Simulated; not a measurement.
# TmCl2, PBE +U: a self-consistent calculation at fixed positions

Program: an electronic-structure code (development build), plane waves with its own PAW datasets. The cell is a known structure type with other elements put in, at an estimated volume. It was generated, and needn't be a real material.

## Input

Lengths are in Å, energies in eV and positions fractional. Keys for the starting density, mixing and convergence are left out.

```yaml
crystal:
  lattice:
    - [0.0, 3.31455281, 3.31455281]
    - [3.31455281, 0.0, 3.31455281]
    - [3.31455281, 3.31455281, 0.0]
  atoms:
    - { symbol: Tm, position: [0.0, 0.0, 0.0], spin: 1.0 }
    - { symbol: Cl, position: [0.25, 0.25, 0.25] }
    - { symbol: Cl, position: [0.75, 0.75, 0.75] }
kpoints:
  mp_grid: { grid: [5, 5, 5], shift: [0.0, 0.0, 0.0] }
magnetization:
  spin_polarized: true
scf:
  occupations: { method: gaussian, width: 0.0725 }
hamiltonian:
  pseudopotentials: { kind: paw }
  xc: pbe
  hubbard:
    projectors: all-electron-ortho-atomic
    sites: [{ species: Tm, l: f, u_eff: 4.53 }]
basis:
  ecutwfc: 420
```

## Result

- Free energy: -15077.0269 eV per cell, -5025.6756 eV per atom (its zero depends on the PAW datasets)
- Energy extrapolated to zero smearing: -15077.0269 eV per cell
- Valence electrons: 37
- k-points at the start of the run: 10
- Spin: collinear
- Total spin moment of the cell: about 1.0 μB

Electrons near each atom are the smooth valence density's integral over a sphere (radii in Å: Tm 1.40, Cl 1.28). The spheres may overlap, only waves up to 11 Å⁻¹ are summed, and the values aren't ionic charges. The spin moments are the program's own, from other spheres that don't overlap.

| Atom | Electrons | Spin moment, μB |
|---|---|---|
| Tm 1 | 20.89 | 1.00 |
| Cl 2 | 6.29 | 0.00 |
| Cl 3 | 6.29 | 0.00 |

Eigenvalues of the Hubbard occupation matrices (spin up; spin down):

- Tm 1 4f: 1.00 1.00 1.00 1.00 1.00 1.00 1.00; 0.01 1.00 1.00 1.00 1.00 1.00 1.00

Long-wave Fourier components of the smooth valence density, as the integral over the cell of the density times exp(-iG·r), in electrons:

| h k l | d, Å | Re | Im |
|---|---|---|---|
| 0 1 0 | 3.827 | 17.9 | 0.00 |
| 1 0 0 | 3.827 | 17.9 | 0.00 |
| 1 1 1 | 3.827 | 17.9 | 0.00 |
| 0 0 1 | 3.827 | 17.9 | 0.00 |
| 0 1 1 | 3.315 | 8.67 | 0.00 |
| 1 0 1 | 3.315 | 8.67 | 0.00 |
| 1 1 0 | 3.315 | 8.67 | 0.00 |
| 1 2 1 | 2.344 | 18.0 | 0.00 |
| 2 1 1 | 2.344 | 18.0 | 0.00 |
| 0 1 -1 | 2.344 | 18.0 | 0.00 |
| 1 0 -1 | 2.344 | 18.0 | 0.00 |
| 1 1 2 | 2.344 | 18.0 | 0.00 |
| 1 -1 0 | 2.344 | 18.0 | 0.00 |
| 0 1 2 | 1.999 | 11.8 | 0.00 |

This state isn't known to be the ground state. An open f shell has many self-consistent states, and a run often ends in a higher one.
